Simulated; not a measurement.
# Sb2V6, PBE: a self-consistent calculation at fixed positions

Program: an electronic-structure code (development build), plane waves with its own PAW datasets. The cell matches entry 1538993 of the Crystallography Open Database, at 1.035 times its volume per atom.

## Input

Lengths are in Å, energies in eV and positions fractional. Keys for the starting density, mixing and convergence are left out.

```yaml
crystal:
  lattice:
    - [4.997656, 0.0, 0.0]
    - [0.0, 4.997656, 0.0]
    - [0.0, 0.0, 4.997656]
  atoms:
    - { symbol: Sb, position: [0.0, 0.0, 0.0] }
    - { symbol: Sb, position: [0.5, 0.5, 0.5] }
    - { symbol: V, position: [0.25, 0.0, 0.5] }
    - { symbol: V, position: [0.5, 0.75, 0.0] }
    - { symbol: V, position: [0.75, 0.0, 0.5] }
    - { symbol: V, position: [0.5, 0.25, 0.0] }
    - { symbol: V, position: [0.0, 0.5, 0.75] }
    - { symbol: V, position: [0.0, 0.5, 0.25] }
kpoints:
  mp_grid: { grid: [4, 4, 4], shift: [0.0, 0.0, 0.0] }
magnetization:
  spin_polarized: false
scf:
  occupations: { method: fermi_dirac }
  lower_state_search: "off"
hamiltonian:
  pseudopotentials: { kind: paw }
  xc: pbe
basis:
  ecutwfc: 420
```

## Result

- Free energy: -30445.1115 eV per cell, -3805.6389 eV per atom (its zero depends on the PAW datasets)
- Energy extrapolated to zero smearing: -30445.0155 eV per cell
- Valence electrons: 108
- k-points at the start of the run: 10
- Spin: not polarised

Electrons near each atom are the smooth valence density's integral over a sphere (radii in Å: Sb 1.40, V 1.40). The spheres may overlap, only waves up to 11 Å⁻¹ are summed, and the values aren't ionic charges.

| Atom | Electrons |
|---|---|
| Sb 1 | 13.48 |
| Sb 2 | 13.48 |
| V 3 | 12.30 |
| V 4 | 12.30 |
| V 5 | 12.30 |
| V 6 | 12.30 |
| V 7 | 12.30 |
| V 8 | 12.30 |

Long-wave Fourier components of the smooth valence density, as its integral over the cell times exp(-iG·r), in electrons:

| h k l | d, Å | Re | Im |
|---|---|---|---|
| 0 1 1 | 3.534 | 1.37 | 0.00 |
| 0 1 -1 | 3.534 | 1.37 | 0.00 |
| 1 0 1 | 3.534 | 1.37 | 0.00 |
| 1 0 -1 | 3.534 | 1.37 | 0.00 |
| 1 1 0 | 3.534 | 1.37 | 0.00 |
| 1 -1 0 | 3.534 | 1.37 | 0.00 |
| 0 0 2 | 2.499 | 29.5 | 0.00 |
| 0 2 0 | 2.499 | 29.5 | 0.00 |
| 2 0 0 | 2.499 | 29.5 | 0.00 |
| 0 1 2 | 2.235 | 25.5 | 0.00 |
| 0 1 -2 | 2.235 | 25.5 | 0.00 |
| 0 2 1 | 2.235 | -25.5 | 0.00 |
| 0 2 -1 | 2.235 | -25.5 | 0.00 |
| 1 0 2 | 2.235 | -25.5 | 0.00 |

This state isn't known to be the ground state.
